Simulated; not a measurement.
# Pd4Li4S4CdAl2, a composed functional: a self-consistent calculation at fixed positions

Program: an electronic-structure code (development build), plane waves with its own PAW datasets. The cell is a stack of two films. It was generated, and needn't be a real material.

## Input

Lengths are in Å, energies in eV and positions fractional. Keys for the starting density, mixing and convergence are left out.

```yaml
crystal:
  lattice:
    - [5.306449, 0.022811, 0.075349]
    - [0.028153, 6.177001, 0.101936]
    - [0.133901, 0.146777, 9.137707]
  atoms:
    - { symbol: Pd, position: [0.445636, 0.351221, 0.290412] }
    - { symbol: Pd, position: [0.954065, 0.758498, 0.322401] }
    - { symbol: Pd, position: [0.682452, 0.62638, 0.09657] }
    - { symbol: Pd, position: [0.208412, 0.097611, 0.133437] }
    - { symbol: Li, position: [0.011797, 0.438642, 0.206385] }
    - { symbol: Li, position: [0.459349, 0.689686, 0.385425] }
    - { symbol: Li, position: [0.172731, 0.729486, 0.018188] }
    - { symbol: Li, position: [0.68066, 0.998345, 0.154383] }
    - { symbol: S, position: [0.942398, 0.014022, 0.735981] }
    - { symbol: S, position: [0.945263, 0.487599, 0.497043] }
    - { symbol: S, position: [0.437692, 0.487264, 0.747718] }
    - { symbol: S, position: [0.431088, 0.041888, 0.533564] }
    - { symbol: Cd, position: [0.20201, 0.2552, 0.903772] }
    - { symbol: Al, position: [0.215743, 0.760348, 0.647126] }
    - { symbol: Al, position: [0.69697, 0.807883, 0.905412] }
kpoints:
  mp_grid: { grid: [4, 3, 2], shift: [0.0, 0.5, 0.5] }
magnetization:
  spin_polarized: false
scf:
  occupations: { method: gaussian, width: 0.0445 }
  lower_state_search: "off"
hamiltonian:
  pseudopotentials: { kind: paw }
  xc: { exchange: { rpw86: 0.59, pbe: 0.41 }, correlation: pbe }
total_charge: 1
basis:
  ecutwfc: 420
```

## Result

- Free energy: -41840.4974 eV per cell, -2789.3665 eV per atom (its zero depends on the PAW datasets)
- Energy extrapolated to zero smearing: -41840.4910 eV per cell
- Valence electrons: 133
- k-points at the start of the run: 12
- Spin: not polarised

Electrons near each atom are the smooth valence density's integral over a sphere (radii in Å: Pd 1.40, Li 1.40, S 1.32, Cd 1.40, Al 1.40). The spheres may overlap, only waves up to 11 Å⁻¹ are summed, and the values aren't ionic charges.

| Atom | Electrons |
|---|---|
| Pd 1 | 17.12 |
| Pd 2 | 17.26 |
| Pd 3 | 17.47 |
| Pd 4 | 17.41 |
| Li 5 | 3.24 |
| Li 6 | 2.85 |
| Li 7 | 2.65 |
| Li 8 | 2.89 |
| S 9 | 5.30 |
| S 10 | 5.15 |
| S 11 | 5.31 |
| S 12 | 5.12 |
| Cd 13 | 18.99 |
| Al 14 | 2.27 |
| Al 15 | 2.53 |

Long-wave Fourier components of the smooth valence density, as its integral over the cell times exp(-iG·r), in electrons:

| h k l | d, Å | Re | Im |
|---|---|---|---|
| 0 0 1 | 9.131 | 21.3 | -35.3 |
| 0 1 0 | 6.174 | -7.79 | -7.39 |
| 1 0 0 | 5.305 | 3.20 | -19.4 |
| 0 1 1 | 5.194 | 13.4 | -5.48 |
| 0 1 -1 | 5.040 | -8.65 | -18.9 |
| 1 0 1 | 4.645 | 7.38 | -7.20 |
| 0 0 2 | 4.566 | -12.7 | 1.41 |
| 1 0 -1 | 4.531 | -6.13 | -13.6 |
| 1 1 0 | 4.040 | -24.6 | -1.87 |
| 1 -1 0 | 4.008 | 50.8 | -25.4 |
| 1 1 1 | 3.755 | -6.81 | -21.0 |
| 0 1 2 | 3.729 | 10.5 | -6.91 |
| 1 -1 1 | 3.671 | -0.77 | -8.66 |
| 1 -1 -1 | 3.669 | 56.8 | 17.6 |

This state isn't known to be the ground state.
